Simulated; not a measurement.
# Ta4Ni2, a composed functional: a self-consistent calculation at fixed positions

Program: an electronic-structure code (development build), plane waves with its own PAW datasets. The cell is strained, with displaced atoms. It was generated, and needn't be a real material.

## Input

Lengths are in Å, energies in eV and positions fractional. Keys for the starting density, mixing and convergence are left out.

```yaml
crystal:
  lattice:
    - [-0.011321, -0.059982, 4.763419]
    - [3.040196, -3.041532, 2.412752]
    - [3.094135, 3.08415, -2.427196]
  atoms:
    - { symbol: Ta, position: [0.647665, 0.493581, 0.804541] }
    - { symbol: Ta, position: [0.146319, 0.188023, 0.502104] }
    - { symbol: Ta, position: [0.364453, 0.484768, 0.180566] }
    - { symbol: Ta, position: [0.852377, 0.821013, 0.534216] }
    - { symbol: Ni, position: [0.264856, 0.002611, 0.998869] }
    - { symbol: Ni, position: [0.738003, 0.009685, 0.991494] }
kpoints:
  mp_grid: { grid: [3, 3, 3], shift: [0, 0, 0] }
magnetization:
  spin_polarized: false
scf:
  occupations: { method: fermi_dirac }
hamiltonian:
  pseudopotentials: { kind: paw }
  xc:
    exchange: pbe
    correlation: pbe
    exx: { coeff: 0.35, omega: 0.178 }
basis:
  ecutwfc: 420
```

## Result

The hybrid ran on the mesh above. Its free energy and density were then corrected to a 5×4×4 mesh, by adding the change that a PBE run showed between the two meshes.

- Free energy: -51406.4618 eV per cell, -8567.7436 eV per atom (its zero depends on the PAW datasets)
- Valence electrons: 88
- k-points at the start of the run: 14
- Spin: not polarised

Electrons near each atom are the smooth valence density's integral over a sphere (radii in Å: Ta 1.40, Ni 1.38). The spheres may overlap, only waves up to 11 Å⁻¹ are summed, and the values aren't ionic charges.

| Atom | Electrons |
|---|---|
| Ta 1 | 11.38 |
| Ta 2 | 11.37 |
| Ta 3 | 11.36 |
| Ta 4 | 11.35 |
| Ni 5 | 18.58 |
| Ni 6 | 18.62 |

Long-wave Fourier components of the smooth valence density, as its integral over the cell times exp(-iG·r), in electrons:

| h k l | d, Å | Re | Im |
|---|---|---|---|
| 0 0 1 | 4.343 | 20.1 | 3.37 |
| 0 1 0 | 4.283 | 20.4 | -2.66 |
| 1 1 -1 | 3.792 | -0.10 | 1.09 |
| 1 0 -1 | 3.770 | -2.49 | -1.64 |
| 1 1 0 | 3.753 | 0.18 | 0.58 |
| 1 0 0 | 3.700 | -2.95 | 0.46 |
| 0 1 1 | 3.067 | 15.7 | 0.09 |
| 0 1 -1 | 3.032 | 18.7 | -2.33 |
| 1 0 -2 | 2.399 | 12.3 | -0.24 |
| 1 1 -2 | 2.396 | -15.7 | -0.63 |
| 2 1 -1 | 2.381 | -5.27 | 2.43 |
| 1 2 -1 | 2.372 | 13.5 | 0.86 |
| 1 2 0 | 2.370 | -15.5 | 0.04 |
| 1 1 1 | 2.367 | 10.4 | 0.22 |

This state isn't known to be the ground state.
